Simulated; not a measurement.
# N5P3, PBE: a self-consistent calculation at fixed positions

Program: an electronic-structure code (development build), plane waves with its own PAW datasets. The cell is strained, with displaced atoms. It was generated, and needn't be a real material.

## Input

Lengths are in Å, energies in eV and positions fractional. Keys for the starting density, mixing and convergence are left out.

```yaml
crystal:
  lattice:
    - [0.030984, 2.528402, -0.027842]
    - [0.021507, -0.046884, 4.195912]
    - [6.340694, 1.363955, -2.08042]
  atoms:
    - { symbol: "N", position: [0.17201, 0.914019, 0.763667] }
    - { symbol: "N", position: [0.899626, 0.192131, 0.207506] }
    - { symbol: "N", position: [0.493686, 0.472833, 0.995235] }
    - { symbol: P, position: [0.703063, 0.816746, 0.676163] }
    - { symbol: P, position: [0.308706, 0.164712, 0.375339] }
    - { symbol: P, position: [0.969717, 0.282989, 0.006128] }
    - { symbol: "N", position: [0.812336, 0.928421, 0.477751] }
    - { symbol: "N", position: [0.274743, 0.504978, 0.576834] }
kpoints:
  mp_grid: { grid: [7, 5, 3], shift: [0.5, 0.0, 0.0] }
magnetization:
  spin_polarized: false
scf:
  occupations: { method: fermi_dirac }
  lower_state_search: "off"
hamiltonian:
  pseudopotentials: { kind: paw }
  xc: pbe
basis:
  ecutwfc: 420
```

## Result

- Free energy: -4178.3510 eV per cell, -522.2939 eV per atom (its zero depends on the PAW datasets)
- Energy extrapolated to zero smearing: -4178.3510 eV per cell
- Valence electrons: 40
- k-points at the start of the run: 53
- Spin: not polarised

Electrons near each atom are the smooth valence density's integral over a sphere (radii in Å: N 1.02, P 1.39). The spheres may overlap, only waves up to 11 Å⁻¹ are summed, and the values aren't ionic charges.

| Atom | Electrons |
|---|---|
| N 1 | 6.14 |
| N 2 | 5.67 |
| N 3 | 5.63 |
| P 4 | 10.29 |
| P 5 | 7.34 |
| P 6 | 8.77 |
| N 7 | 5.48 |
| N 8 | 5.49 |

Long-wave Fourier components of the smooth valence density, as its integral over the cell times exp(-iG·r), in electrons:

| h k l | d, Å | Re | Im |
|---|---|---|---|
| 0 0 1 | 6.334 | -3.14 | 2.38 |
| 0 1 0 | 3.995 | 2.19 | -2.85 |
| 0 1 -1 | 3.970 | 3.85 | -4.99 |
| 0 0 2 | 3.167 | 3.27 | -2.87 |
| 0 1 1 | 2.992 | -11.1 | -4.53 |
| 0 1 -2 | 2.961 | -7.13 | -4.16 |
| 1 0 1 | 2.490 | 3.08 | -1.01 |
| 1 0 0 | 2.467 | 1.87 | -0.98 |
| 1 0 2 | 2.192 | -4.55 | 0.93 |
| 1 -1 1 | 2.187 | 2.87 | -2.53 |
| 0 1 2 | 2.179 | -5.70 | 2.89 |
| 0 1 -3 | 2.159 | -8.01 | 4.88 |
| 1 0 -1 | 2.146 | -5.94 | 1.34 |
| 1 1 0 | 2.144 | 5.89 | 2.21 |

This state isn't known to be the ground state.
